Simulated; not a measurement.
# Tl2ZnDyNa5, a composed functional: a self-consistent calculation at fixed positions

Program: an electronic-structure code (development build), plane waves with its own PAW datasets. The cell is a crystal's, with a point defect. It was generated, and needn't be a real material.

## Input

Lengths are in Å, energies in eV and positions fractional. Keys for the starting density, mixing and convergence are left out.

```yaml
crystal:
  lattice:
    - [0.03182, 5.642587, 0.02375]
    - [5.210696, -2.792001, 0.029561]
    - [1.28078, -0.03242, -9.26081]
  atoms:
    - { symbol: Tl, position: [0.127139, 0.276814, 0.752688] }
    - { symbol: Tl, position: [0.848622, 0.700655, 0.255116] }
    - { symbol: Zn, position: [0.977171, 0.994313, 0.997558] }
    - { symbol: Dy, position: [0.484795, 0.9482, 0.734302] }
    - { symbol: Na, position: [0.51868, 0.069746, 0.277676] }
    - { symbol: Na, position: [0.2869, 0.576171, 0.075437] }
    - { symbol: Na, position: [0.711471, 0.45342, 0.912755] }
    - { symbol: Na, position: [0.130244, 0.282182, 0.413864] }
    - { symbol: Na, position: [0.827977, 0.637291, 0.588502] }
kpoints:
  mp_grid: { grid: [4, 4, 2], shift: [0.0, 0.0, 0.5] }
magnetization:
  spin_polarized: false
scf:
  occupations: { method: fermi_dirac }
  lower_state_search: "off"
hamiltonian:
  pseudopotentials: { kind: paw }
  xc: { exchange: { rpw86: 0.55, b88: 0.45 }, correlation: pbesol }
basis:
  ecutwfc: 420
```

## Result

- Free energy: -44530.2841 eV per cell, -4947.8093 eV per atom (its zero depends on the PAW datasets)
- Energy extrapolated to zero smearing: -44529.8255 eV per cell
- Valence electrons: 103
- k-points at the start of the run: 16
- Spin: not polarised

Electrons near each atom are the smooth valence density's integral over a sphere (radii in Å: Tl 1.40, Zn 1.40, Dy 1.40, Na 1.40). The spheres may overlap, only waves up to 11 Å⁻¹ are summed, and the values aren't ionic charges.

| Atom | Electrons |
|---|---|
| Tl 1 | 11.41 |
| Tl 2 | 11.32 |
| Zn 3 | 11.17 |
| Dy 4 | 17.83 |
| Na 5 | 8.24 |
| Na 6 | 8.27 |
| Na 7 | 8.30 |
| Na 8 | 8.24 |
| Na 9 | 8.27 |

Long-wave Fourier components of the smooth valence density, as its integral over the cell times exp(-iG·r), in electrons:

| h k l | d, Å | Re | Im |
|---|---|---|---|
| 0 0 1 | 9.270 | 8.29 | 11.1 |
| 0 1 0 | 5.183 | 7.15 | 1.59 |
| 1 0 0 | 4.981 | 4.70 | 3.02 |
| 1 -1 0 | 4.930 | 4.21 | 1.33 |
| 0 1 1 | 4.795 | 7.71 | 9.96 |
| 0 0 2 | 4.635 | -17.4 | 1.26 |
| 1 0 1 | 4.492 | 5.64 | -7.94 |
| 1 -1 -1 | 4.483 | 11.8 | 10.5 |
| 0 1 -1 | 4.294 | -5.32 | -4.10 |
| 1 0 -1 | 4.291 | -1.18 | 7.46 |
| 1 -1 1 | 4.234 | -2.36 | -5.68 |
| 0 1 2 | 3.701 | 1.46 | 0.69 |
| 1 -1 -2 | 3.499 | 18.6 | -3.05 |
| 1 0 2 | 3.490 | 18.6 | 2.70 |

This state isn't known to be the ground state.
